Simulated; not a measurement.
# Ba2BiSbC6, a composed functional: a self-consistent calculation at fixed positions

Program: an electronic-structure code (development build), plane waves with its own PAW datasets. The cell is a known structure type with other elements put in, at an estimated volume. It was generated, and needn't be a real material.

## Input

Lengths are in Å, energies in eV and positions fractional. Keys for the starting density, mixing and convergence are left out.

```yaml
crystal:
  lattice:
    - [-4.268443, 4.268463, 0.0]
    - [4.268443, 0.0, 4.268463]
    - [4.268443, 4.268463, 0.0]
  atoms:
    - { symbol: Ba, position: [0.25, 0.5, 0.25] }
    - { symbol: Ba, position: [0.75, 0.5, 0.75] }
    - { symbol: Bi, position: [0.0, 0.0, 0.0] }
    - { symbol: Sb, position: [0.5, 0.0, 0.5] }
    - { symbol: C, position: [0.73129, 0.0, 0.26871] }
    - { symbol: C, position: [0.26871, 0.0, 0.26871] }
    - { symbol: C, position: [0.26871, 0.0, 0.73129] }
    - { symbol: C, position: [0.73129, 0.0, 0.73129] }
    - { symbol: C, position: [0.26871, 0.53742, 0.73129] }
    - { symbol: C, position: [0.73129, 0.46258, 0.26871] }
kpoints:
  mp_grid: { grid: [4, 4, 4], shift: [0.0, 0.0, 0.0] }
magnetization:
  spin_polarized: false
scf:
  occupations: { method: fermi_dirac }
  lower_state_search: "off"
hamiltonian:
  pseudopotentials: { kind: paw }
  xc: { exchange: r2scan, correlation: pbesol }
basis:
  ecutwfc: 500
```

## Result

- Free energy: -32376.2741 eV per cell, -3237.6274 eV per atom (its zero depends on the PAW datasets)
- Energy extrapolated to zero smearing: -32376.1520 eV per cell
- Valence electrons: 74
- k-points at the start of the run: 8
- Spin: not polarised

Electrons near each atom are the smooth valence density's integral over a sphere (radii in Å: Ba 1.40, Bi 1.40, Sb 1.40, C 1.06). The spheres may overlap, only waves up to 11 Å⁻¹ are summed, and the values aren't ionic charges.

| Atom | Electrons |
|---|---|
| Ba 1 | 7.45 |
| Ba 2 | 7.45 |
| Bi 3 | 13.02 |
| Sb 4 | 14.52 |
| C 5 | 3.67 |
| C 6 | 3.67 |
| C 7 | 3.67 |
| C 8 | 3.67 |
| C 9 | 3.67 |
| C 10 | 3.67 |

Long-wave Fourier components of the smooth valence density, as its integral over the cell times exp(-iG·r), in electrons:

| h k l | d, Å | Re | Im |
|---|---|---|---|
| 0 0 1 | 4.929 | -2.86 | 0.00 |
| 0 1 1 | 4.929 | -2.86 | 0.00 |
| 1 0 0 | 4.929 | -2.86 | 0.00 |
| 1 -1 0 | 4.929 | -2.86 | 0.00 |
| 1 -1 -1 | 4.269 | 16.7 | 0.00 |
| 1 0 1 | 4.269 | 16.7 | 0.00 |
| 0 1 0 | 4.269 | 16.7 | 0.00 |
| 0 1 2 | 3.018 | 19.1 | 0.00 |
| 2 -1 0 | 3.018 | 19.1 | 0.00 |
| 1 0 -1 | 3.018 | 19.1 | 0.00 |
| 1 1 1 | 3.018 | 19.1 | 0.00 |
| 1 -2 -1 | 3.018 | 19.1 | 0.00 |
| 1 -1 1 | 3.018 | 19.1 | 0.00 |
| 1 0 2 | 2.574 | -0.69 | 0.00 |

This state isn't known to be the ground state.
